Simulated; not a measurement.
# MgIrO6Ba2, PBE: a self-consistent calculation at fixed positions

Program: an electronic-structure code (development build), plane waves with its own PAW datasets. The cell is a known structure type with other elements put in, then strained and with its atoms displaced. It was generated, and needn't be a real material.

## Input

Lengths are in Å, energies in eV and positions fractional. Keys for the starting density, mixing and convergence are left out.

```yaml
crystal:
  lattice:
    - [-0.000105, 4.067256, 4.062784]
    - [4.074125, -0.001248, 4.063927]
    - [4.076217, 4.070491, -0.00334]
  atoms:
    - { symbol: Mg, position: [0.494681, 0.517307, 0.524982] }
    - { symbol: Ir, position: [0.005332, 0.002945, 0.004744] }
    - { symbol: O, position: [0.752778, 0.216951, 0.229746] }
    - { symbol: O, position: [0.268342, 0.746032, 0.204764] }
    - { symbol: O, position: [0.253913, 0.78833, 0.730307] }
    - { symbol: O, position: [0.767057, 0.209801, 0.801989] }
    - { symbol: O, position: [0.249176, 0.228262, 0.773811] }
    - { symbol: O, position: [0.790044, 0.748406, 0.240544] }
    - { symbol: Ba, position: [0.242162, 0.265261, 0.228513] }
    - { symbol: Ba, position: [0.731839, 0.804193, 0.756536] }
kpoints:
  mp_grid: { grid: [4, 4, 4], shift: [0.5, 0.0, 0.0] }
magnetization:
  spin_polarized: false
scf:
  occupations: { method: fermi_dirac }
  lower_state_search: "off"
hamiltonian:
  pseudopotentials: { kind: paw }
  xc: pbe
basis:
  ecutwfc: 420
```

## Result

- Free energy: -29167.1227 eV per cell, -2916.7123 eV per atom (its zero depends on the PAW datasets)
- Energy extrapolated to zero smearing: -29166.9938 eV per cell
- Valence electrons: 83
- k-points at the start of the run: 32
- Spin: not polarised

Electrons near each atom are the smooth valence density's integral over a sphere (radii in Å: Mg 1.40, Ir 1.40, O 0.95, Ba 1.40). The spheres may overlap, only waves up to 11 Å⁻¹ are summed, and the values aren't ionic charges.

| Atom | Electrons |
|---|---|
| Mg 1 | 9.30 |
| Ir 2 | 17.44 |
| O 3 | 5.76 |
| O 4 | 5.71 |
| O 5 | 5.71 |
| O 6 | 5.80 |
| O 7 | 5.72 |
| O 8 | 5.72 |
| Ba 9 | 7.42 |
| Ba 10 | 7.44 |

Long-wave Fourier components of the smooth valence density, as its integral over the cell times exp(-iG·r), in electrons:

| h k l | d, Å | Re | Im |
|---|---|---|---|
| 0 0 1 | 4.703 | 10.4 | 0.88 |
| 0 1 0 | 4.700 | 10.6 | 0.64 |
| 1 0 0 | 4.698 | 5.67 | -1.00 |
| 1 1 1 | 4.698 | 8.22 | 1.22 |
| 0 1 1 | 4.075 | 19.8 | -0.51 |
| 1 0 1 | 4.069 | 20.2 | -2.47 |
| 1 1 0 | 4.065 | 19.6 | 0.63 |
| 1 1 2 | 2.880 | 14.3 | -6.90 |
| 1 -1 0 | 2.879 | 13.7 | 3.22 |
| 1 0 -1 | 2.879 | 13.5 | 2.74 |
| 0 1 -1 | 2.878 | 14.3 | -4.77 |
| 1 2 1 | 2.877 | 13.5 | -4.23 |
| 2 1 1 | 2.874 | 13.8 | 0.84 |
| 0 1 2 | 2.458 | 3.71 | 2.13 |

This state isn't known to be the ground state.
